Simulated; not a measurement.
# Au4Yb2B4, PBE +U: a self-consistent calculation at fixed positions

Program: an electronic-structure code (development build), plane waves with its own PAW datasets. The cell is a known structure type with other elements put in, at an estimated volume. It was generated, and needn't be a real material.

## Input

Lengths are in Å, energies in eV and positions fractional. Keys for the starting density, mixing and convergence are left out.

```yaml
crystal:
  lattice:
    - [1.98184737, 5.94554212, -4.64603819]
    - [3.96369475, 0.0, 0.0]
    - [-1.98184737, 1.98184737, 4.64603819]
  atoms:
    - { symbol: Au, position: [0.125, 0.25, 0.625] }
    - { symbol: Au, position: [0.625, 0.25, 0.125] }
    - { symbol: Au, position: [0.375, 0.75, 0.875] }
    - { symbol: Au, position: [0.875, 0.75, 0.375] }
    - { symbol: Yb, position: [0.0, 0.0, 0.0] }
    - { symbol: Yb, position: [0.5, 0.0, 0.5] }
    - { symbol: B, position: [0.3125, 0.375, 0.0625] }
    - { symbol: B, position: [0.8125, 0.375, 0.5625] }
    - { symbol: B, position: [0.1875, 0.625, 0.4375] }
    - { symbol: B, position: [0.6875, 0.625, 0.9375] }
kpoints:
  mp_grid: { grid: [3, 5, 4], shift: [0.0, 0.5, 0.5] }
magnetization:
  spin_polarized: true
scf:
  occupations: { method: fermi_dirac }
hamiltonian:
  pseudopotentials: { kind: paw }
  xc: pbe
  hubbard:
    projectors: all-electron-ortho-atomic
    sites: [{ species: Yb, l: f, u: 7.44, j: 0.95 }]
basis:
  ecutwfc: 420
```

## Result

- Free energy: -80807.8523 eV per cell, -8080.7852 eV per atom (its zero depends on the PAW datasets)
- Energy extrapolated to zero smearing: -80807.7785 eV per cell
- Valence electrons: 136
- k-points at the start of the run: 30
- Spin: collinear, with every site's spin moment under 0.01 μB

Electrons near each atom are the smooth valence density's integral over a sphere (radii in Å: Au 1.40, Yb 1.40, B 1.15). The spheres may overlap, only waves up to 11 Å⁻¹ are summed, and the values aren't ionic charges.

| Atom | Electrons |
|---|---|
| Au 1 | 18.22 |
| Au 2 | 18.22 |
| Au 3 | 18.22 |
| Au 4 | 18.22 |
| Yb 5 | 22.22 |
| Yb 6 | 22.22 |
| B 7 | 2.65 |
| B 8 | 2.65 |
| B 9 | 2.65 |
| B 10 | 2.65 |

Long-wave Fourier components of the smooth valence density, as its integral over the cell times exp(-iG·r), in electrons:

| h k l | d, Å | Re | Im |
|---|---|---|---|
| 1 0 -1 | 4.646 | -20.9 | 0.00 |
| 0 1 0 | 3.646 | 31.7 | 0.00 |
| 1 1 -1 | 3.646 | 31.7 | 0.00 |
| 2 0 0 | 3.646 | 31.7 | 0.00 |
| 1 0 1 | 3.646 | 31.7 | 0.00 |
| 1 -1 1 | 2.803 | -7.44 | 0.00 |
| 2 1 0 | 2.803 | -7.42 | 0.00 |
| 1 -1 -1 | 2.441 | 31.1 | 0.00 |
| 2 1 -2 | 2.441 | 31.1 | 0.00 |
| 3 0 -1 | 2.441 | 31.1 | 0.00 |
| 0 0 2 | 2.441 | 31.1 | 0.00 |
| 2 -1 0 | 2.400 | 65.1 | 0.00 |
| 3 1 -1 | 2.400 | 65.1 | 0.00 |
| 0 1 -2 | 2.400 | 65.1 | 0.00 |

This state isn't known to be the ground state.
